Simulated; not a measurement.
# Fe2V4O8, PBE +U: a self-consistent calculation at fixed positions

Program: an electronic-structure code (development build), plane waves with its own PAW datasets. The cell is strained, with displaced atoms. It was generated, and needn't be a real material.

## Input

Lengths are in Å, energies in eV and positions fractional. Keys for the starting density, mixing and convergence are left out.

```yaml
crystal:
  lattice:
    - [-0.04266, 4.368664, 4.297479]
    - [4.276172, -0.025442, 4.28026]
    - [4.261862, 4.337135, -0.011132]
  atoms:
    - { symbol: Fe, position: [0.998378, 0.002556, 0.014179], spin: 4.0 }
    - { symbol: Fe, position: [0.239869, 0.238607, 0.262427], spin: 4.0 }
    - { symbol: V, position: [0.640946, 0.614549, 0.620003], spin: 2.0 }
    - { symbol: V, position: [0.143702, 0.600292, 0.635343], spin: -2.0 }
    - { symbol: V, position: [0.607558, 0.66048, 0.113553], spin: -2.0 }
    - { symbol: V, position: [0.653794, 0.139539, 0.607324], spin: -2.0 }
    - { symbol: O, position: [0.34523, 0.416742, 0.39001], spin: 0.0 }
    - { symbol: O, position: [0.42499, 0.864959, 0.857229], spin: 0.0 }
    - { symbol: O, position: [0.392259, 0.382316, 0.847879], spin: 0.0 }
    - { symbol: O, position: [0.883479, 0.380597, 0.887793], spin: 0.0 }
    - { symbol: O, position: [0.8491, 0.376403, 0.386669], spin: 0.0 }
    - { symbol: O, position: [0.857839, 0.882339, 0.884233], spin: 0.0 }
    - { symbol: O, position: [0.359539, 0.862536, 0.379506], spin: 0.0 }
    - { symbol: O, position: [0.85378, 0.856924, 0.423781], spin: 0.0 }
kpoints:
  mp_grid: { grid: [4, 4, 4], shift: [0.5, 0.0, 0.0] }
magnetization:
  spin_polarized: true
scf:
  occupations: { method: cold, width: 0.0553 }
hamiltonian:
  pseudopotentials: { kind: paw }
  xc: pbe
  hubbard:
    projectors: all-electron-ortho-atomic
    sites:
      - { species: Fe, l: d, u_eff: 4.35 }
      - { species: V, l: d, u_eff: 4.89 }
basis:
  ecutwfc: 420
```

## Result

- Free energy: -25141.3998 eV per cell, -1795.8143 eV per atom (its zero depends on the PAW datasets)
- Energy extrapolated to zero smearing: -25141.3998 eV per cell
- Valence electrons: 132
- k-points at the start of the run: 32
- Spin: collinear
- Total spin moment of the cell: about 4.0 μB

Electrons near each atom are the smooth valence density's integral over a sphere (radii in Å: Fe 1.40, V 1.40, O 0.95). The spheres may overlap, only waves up to 11 Å⁻¹ are summed, and the values aren't ionic charges. The spin moments are the program's own, from other spheres that don't overlap.

| Atom | Electrons | Spin moment, μB |
|---|---|---|
| Fe 1 | 15.68 | 3.19 |
| Fe 2 | 15.70 | 3.19 |
| V 3 | 12.35 | 1.56 |
| V 4 | 12.62 | -1.43 |
| V 5 | 12.44 | -1.49 |
| V 6 | 12.54 | -1.45 |
| O 7 | 5.76 | 0.05 |
| O 8 | 5.74 | 0.02 |
| O 9 | 5.75 | 0.02 |
| O 10 | 5.74 | 0.04 |
| O 11 | 5.82 | 0.04 |
| O 12 | 5.74 | 0.05 |
| O 13 | 5.78 | 0.03 |
| O 14 | 5.77 | 0.03 |

Long-wave Fourier components of the smooth valence density, as the integral over the cell of the density times exp(-iG·r), in electrons:

| h k l | d, Å | Re | Im |
|---|---|---|---|
| 1 0 0 | 5.019 | -1.52 | 3.71 |
| 0 1 0 | 4.992 | -2.75 | 2.42 |
| 0 0 1 | 4.971 | -4.70 | 2.63 |
| 1 1 1 | 4.954 | -6.78 | -3.74 |
| 1 0 1 | 4.365 | -3.02 | -0.87 |
| 1 1 0 | 4.294 | 0.55 | -2.05 |
| 0 1 1 | 4.290 | 4.29 | -1.67 |
| 1 -1 0 | 3.080 | 22.6 | 8.02 |
| 2 1 1 | 3.063 | 22.7 | 0.54 |
| 0 1 -1 | 3.059 | 23.4 | 6.53 |
| 1 0 -1 | 3.045 | 23.2 | 2.27 |
| 1 1 2 | 3.040 | 23.0 | -2.44 |
| 1 2 1 | 3.025 | 23.2 | 2.78 |
| 2 0 1 | 2.636 | 29.2 | 18.0 |

This state isn't known to be the ground state.
